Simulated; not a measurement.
# Si4O8, PBE: a self-consistent calculation at fixed positions

Program: an electronic-structure code (development build), plane waves with its own PAW datasets. The cell is strained, with displaced atoms. It was generated, and needn't be a real material.

## Input

Lengths are in Å, energies in eV and positions fractional. Keys for the starting density, mixing and convergence are left out.

```yaml
crystal:
  lattice:
    - [-0.108374, 5.206132, -0.000949]
    - [4.532713, -2.697315, -0.05786]
    - [0.109433, 0.001549, -8.138721]
  atoms:
    - { symbol: Si, position: [0.729196, 0.339111, 0.810551] }
    - { symbol: Si, position: [0.30068, 0.672364, 0.302688] }
    - { symbol: Si, position: [0.620533, 0.329009, 0.187028] }
    - { symbol: Si, position: [0.381249, 0.649637, 0.695288] }
    - { symbol: O, position: [0.328991, 0.657544, 0.496625] }
    - { symbol: O, position: [0.6562, 0.326112, 0.004552] }
    - { symbol: O, position: [0.559575, 0.004712, 0.744621] }
    - { symbol: O, position: [0.433413, 0.995328, 0.244174] }
    - { symbol: O, position: [0.574203, 0.502986, 0.725764] }
    - { symbol: O, position: [0.433755, 0.477907, 0.228432] }
    - { symbol: O, position: [0.933042, 0.496693, 0.273357] }
    - { symbol: O, position: [0.046062, 0.468434, 0.780728] }
kpoints:
  mp_grid: { grid: [4, 4, 3], shift: [0.5, 0.5, 0.0] }
magnetization:
  spin_polarized: false
scf:
  occupations: { method: fermi_dirac }
  lower_state_search: "off"
hamiltonian:
  pseudopotentials: { kind: paw }
  xc: pbe
basis:
  ecutwfc: 420
```

## Result

- Free energy: -7094.4002 eV per cell, -591.2000 eV per atom (its zero depends on the PAW datasets)
- Energy extrapolated to zero smearing: -7094.4002 eV per cell
- Valence electrons: 64
- k-points at the start of the run: 24
- Spin: not polarised

Electrons near each atom are the smooth valence density's integral over a sphere (radii in Å: Si 1.40, O 0.95). The spheres may overlap, only waves up to 11 Å⁻¹ are summed, and the values aren't ionic charges.

| Atom | Electrons |
|---|---|
| Si 1 | 8.46 |
| Si 2 | 7.69 |
| Si 3 | 8.74 |
| Si 4 | 7.17 |
| O 5 | 6.00 |
| O 6 | 6.10 |
| O 7 | 5.98 |
| O 8 | 6.11 |
| O 9 | 6.02 |
| O 10 | 6.01 |
| O 11 | 6.02 |
| O 12 | 6.14 |

Long-wave Fourier components of the smooth valence density, as its integral over the cell times exp(-iG·r), in electrons:

| h k l | d, Å | Re | Im |
|---|---|---|---|
| 0 0 1 | 8.137 | 0.44 | -0.42 |
| 1 -1 0 | 4.582 | -18.7 | -0.48 |
| 0 1 0 | 4.474 | -20.0 | -2.24 |
| 1 0 0 | 4.418 | -18.7 | 0.58 |
| 0 0 2 | 4.068 | -24.9 | -0.38 |
| 1 -1 -1 | 4.014 | 4.99 | -10.0 |
| 1 -1 1 | 3.971 | -5.90 | -9.86 |
| 0 1 1 | 3.965 | 0.73 | -11.2 |
| 1 0 1 | 3.906 | -5.75 | 9.94 |
| 0 1 -1 | 3.878 | -0.14 | -11.2 |
| 1 0 -1 | 3.860 | 5.54 | 8.71 |
| 1 -1 -2 | 3.061 | 6.13 | 5.67 |
| 0 1 2 | 3.051 | 4.66 | 0.13 |
| 1 -1 2 | 3.023 | 3.94 | -4.72 |

This state isn't known to be the ground state.
